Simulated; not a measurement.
# Sb4Bi4In2, a composed functional: a self-consistent calculation at fixed positions

Program: an electronic-structure code (development build), plane waves with its own PAW datasets. The cell is a known structure type with other elements put in, at an estimated volume. It was generated, and needn't be a real material.

## Input

Lengths are in Å, energies in eV and positions fractional. Keys for the starting density, mixing and convergence are left out.

```yaml
crystal:
  lattice:
    - [0.0, 0.0, 6.891953]
    - [6.96341, -3.538822, 3.445977]
    - [6.96341, 3.538822, -3.445977]
  atoms:
    - { symbol: Sb, position: [0.29327, 0.07086, 0.6574] }
    - { symbol: Sb, position: [0.70673, 0.92914, 0.3426] }
    - { symbol: Sb, position: [0.20673, 0.6574, 0.07086] }
    - { symbol: Sb, position: [0.79327, 0.3426, 0.92914] }
    - { symbol: Bi, position: [0.28871, 0.82502, 0.40244] }
    - { symbol: Bi, position: [0.71129, 0.17498, 0.59756] }
    - { symbol: Bi, position: [0.21129, 0.40244, 0.82502] }
    - { symbol: Bi, position: [0.78871, 0.59756, 0.17498] }
    - { symbol: In, position: [0.25, 0.5, 0.5] }
    - { symbol: In, position: [0.75, 0.5, 0.5] }
kpoints:
  mp_grid: { grid: [2, 2, 2], shift: [0, 0, 0] }
magnetization:
  spin_polarized: false
scf:
  occupations: { method: fermi_dirac }
hamiltonian:
  pseudopotentials: { kind: paw }
  xc: { preset: r2scan0, exx: 0.331 }
basis:
  ecutwfc: 500
```

## Result

The hybrid ran on the mesh above. Its free energy and density were then corrected to a 4×3×3 mesh, by adding the change that an r2SCAN run showed between the two meshes.

- Free energy: -86844.0271 eV per cell, -8684.4027 eV per atom (its zero depends on the PAW datasets)
- Valence electrons: 146
- k-points at the start of the run: 5
- Spin: not polarised

Electrons near each atom are the smooth valence density's integral over a sphere (radii in Å: Sb 1.40, Bi 1.40, In 1.40). The spheres may overlap, only waves up to 11 Å⁻¹ are summed, and the values aren't ionic charges.

| Atom | Electrons |
|---|---|
| Sb 1 | 12.83 |
| Sb 2 | 12.83 |
| Sb 3 | 12.83 |
| Sb 4 | 12.83 |
| Bi 5 | 12.81 |
| Bi 6 | 12.81 |
| Bi 7 | 12.81 |
| Bi 8 | 12.81 |
| In 9 | 11.64 |
| In 10 | 11.64 |

Long-wave Fourier components of the smooth valence density, as its integral over the cell times exp(-iG·r), in electrons:

| h k l | d, Å | Re | Im |
|---|---|---|---|
| 0 1 1 | 6.963 | 23.1 | 0.00 |
| 0 0 1 | 6.310 | -22.4 | 0.00 |
| 0 1 0 | 6.310 | -22.4 | 0.00 |
| 1 1 1 | 4.028 | 2.15 | 0.00 |
| 1 2 0 | 4.028 | -2.16 | 0.00 |
| 1 -1 -1 | 4.028 | -2.15 | 0.00 |
| 1 0 -2 | 4.028 | 2.16 | 0.00 |
| 0 1 2 | 3.882 | -22.4 | 0.00 |
| 0 2 1 | 3.882 | -22.4 | 0.00 |
| 0 1 -1 | 3.539 | -49.4 | 0.00 |
| 0 2 2 | 3.482 | -55.8 | 0.00 |
| 2 1 -1 | 3.446 | 58.3 | 0.00 |
| 0 0 2 | 3.155 | 15.9 | 0.00 |
| 0 2 0 | 3.155 | 15.9 | 0.00 |

This state isn't known to be the ground state.
